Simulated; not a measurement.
# BaAg2Si2, PBE: a self-consistent calculation at fixed positions

Program: an electronic-structure code (development build), plane waves with its own PAW datasets. The cell is a known structure type with other elements put in, at an estimated volume. It was generated, and needn't be a real material.

## Input

Lengths are in Å, energies in eV and positions fractional. Keys for the starting density, mixing and convergence are left out.

```yaml
crystal:
  lattice:
    - [4.272028, 0.0, 0.0]
    - [-2.136014, 3.699687, 0.0]
    - [0.0, 0.0, 7.00706]
  atoms:
    - { symbol: Ba, position: [0.0, 0.0, 0.0] }
    - { symbol: Ag, position: [0.3333, 0.6667, 0.6225] }
    - { symbol: Ag, position: [0.6667, 0.3333, 0.3775] }
    - { symbol: Si, position: [0.3333, 0.6667, 0.2529] }
    - { symbol: Si, position: [0.6667, 0.3333, 0.7471] }
kpoints:
  mp_grid: { grid: [5, 5, 3], shift: [0.0, 0.0, 0.5] }
magnetization:
  spin_polarized: false
scf:
  occupations: { method: fermi_dirac, width: 0.023 }
  lower_state_search: "off"
hamiltonian:
  pseudopotentials: { kind: paw }
  xc: pbe
basis:
  ecutwfc: 420
```

## Result

- Free energy: -22401.3953 eV per cell, -4480.2791 eV per atom (its zero depends on the PAW datasets)
- Energy extrapolated to zero smearing: -22401.3914 eV per cell
- Valence electrons: 56
- k-points at the start of the run: 24
- Spin: not polarised

Electrons near each atom are the smooth valence density's integral over a sphere (radii in Å: Ba 1.40, Ag 1.40, Si 1.40). The spheres may overlap, only waves up to 11 Å⁻¹ are summed, and the values aren't ionic charges.

| Atom | Electrons |
|---|---|
| Ba 1 | 7.53 |
| Ag 2 | 18.16 |
| Ag 3 | 18.16 |
| Si 4 | 3.27 |
| Si 5 | 3.27 |

Long-wave Fourier components of the smooth valence density, as its integral over the cell times exp(-iG·r), in electrons:

| h k l | d, Å | Re | Im |
|---|---|---|---|
| 0 0 1 | 7.007 | -17.2 | 0.00 |
| 0 1 0 | 3.700 | -11.3 | 0.00 |
| 1 0 0 | 3.700 | -11.3 | 0.00 |
| 1 -1 0 | 3.700 | -11.3 | 0.00 |
| 0 0 2 | 3.503 | 2.24 | 0.00 |
| 0 1 1 | 3.272 | -0.30 | 0.00 |
| 0 1 -1 | 3.272 | 27.3 | 0.00 |
| 1 0 1 | 3.272 | 27.3 | 0.00 |
| 1 0 -1 | 3.272 | -0.30 | 0.00 |
| 1 -1 1 | 3.272 | -0.29 | 0.00 |
| 1 -1 -1 | 3.272 | 27.3 | 0.00 |
| 0 1 2 | 2.544 | 21.6 | 0.00 |
| 0 1 -2 | 2.544 | -16.3 | 0.00 |
| 1 0 2 | 2.544 | -16.3 | 0.00 |

This state isn't known to be the ground state.
